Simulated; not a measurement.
# Cl4Na, a composed functional: a self-consistent calculation at fixed positions

Program: an electronic-structure code (development build), plane waves with its own PAW datasets. The system is an isolated atom, molecule or cluster in a periodic box.

## Input

Lengths are in Å, energies in eV and positions fractional. Keys for the starting density, mixing and convergence are left out.

```yaml
crystal:
  lattice:
    - [12.536463, 0.0, 0.0]
    - [0.0, 12.689522, 0.0]
    - [0.0, 0.0, 12.581287]
  atoms:
    - { symbol: Cl, position: [0.659918308, 0.33736737, 0.617616137], spin: 0.2 }
    - { symbol: Cl, position: [0.340081692, 0.370672483, 0.667731781], spin: 0.2 }
    - { symbol: Cl, position: [0.553045329, 0.448232939, 0.332268219], spin: 0.2 }
    - { symbol: Cl, position: [0.414823056, 0.66263263, 0.545971563], spin: 0.2 }
    - { symbol: Na, position: [0.484147193, 0.455343147, 0.539171843], spin: 0.2 }
kpoints:
  mp_grid: { grid: [1, 1, 1], shift: [0.0, 0.0, 0.0] }
magnetization:
  spin_polarized: true
scf:
  occupations: { method: fermi_dirac }
hamiltonian:
  pseudopotentials: { kind: paw }
  xc: { exchange: { rpw86: 0.55, slater: 0.45 }, correlation: pbe }
basis:
  ecutwfc: 420
```

## Result

- Free energy: -5731.0688 eV per cell, -1146.2138 eV per atom (its zero depends on the PAW datasets)
- Energy extrapolated to zero smearing: -5730.8262 eV per cell
- Valence electrons: 37
- k-points at the start of the run: 1
- Spin: collinear
- Total spin moment of the cell: about 3.0 μB

Electrons near each atom are the smooth valence density's integral over a sphere (radii in Å: Cl 1.28, Na 1.40). The spheres may overlap, only waves up to 11 Å⁻¹ are summed, and the values aren't ionic charges. The spin moments are the program's own, from other spheres that don't overlap.

| Atom | Electrons | Spin moment, μB |
|---|---|---|
| Cl 1 | 5.89 | 0.65 |
| Cl 2 | 5.92 | 0.57 |
| Cl 3 | 5.91 | 0.60 |
| Cl 4 | 5.91 | 0.61 |
| Na 5 | 8.23 | 0.00 |

Long-wave Fourier components of the smooth valence density, as its integral over the cell times exp(-iG·r), in electrons:

| h k l | d, Å | Re | Im |
|---|---|---|---|
| 0 1 0 | 12.690 | -26.3 | -9.45 |
| 0 0 1 | 12.581 | -26.4 | 8.57 |
| 1 0 0 | 12.537 | -28.0 | -2.09 |
| 0 1 1 | 8.934 | 23.8 | 0.64 |
| 0 1 -1 | 8.934 | 13.7 | 8.10 |
| 1 1 0 | 8.918 | 24.9 | 6.42 |
| 1 -1 0 | 8.918 | 16.9 | -3.57 |
| 1 0 1 | 8.880 | 24.8 | -2.06 |
| 1 0 -1 | 8.880 | 16.6 | 5.24 |
| 1 1 1 | 7.276 | -24.9 | -2.33 |
| 1 1 -1 | 7.276 | -14.3 | -4.05 |
| 1 -1 1 | 7.276 | -13.3 | 2.05 |
| 1 -1 -1 | 7.276 | -9.28 | -0.29 |
| 0 2 0 | 6.345 | 5.79 | 13.9 |

This state isn't known to be the ground state.
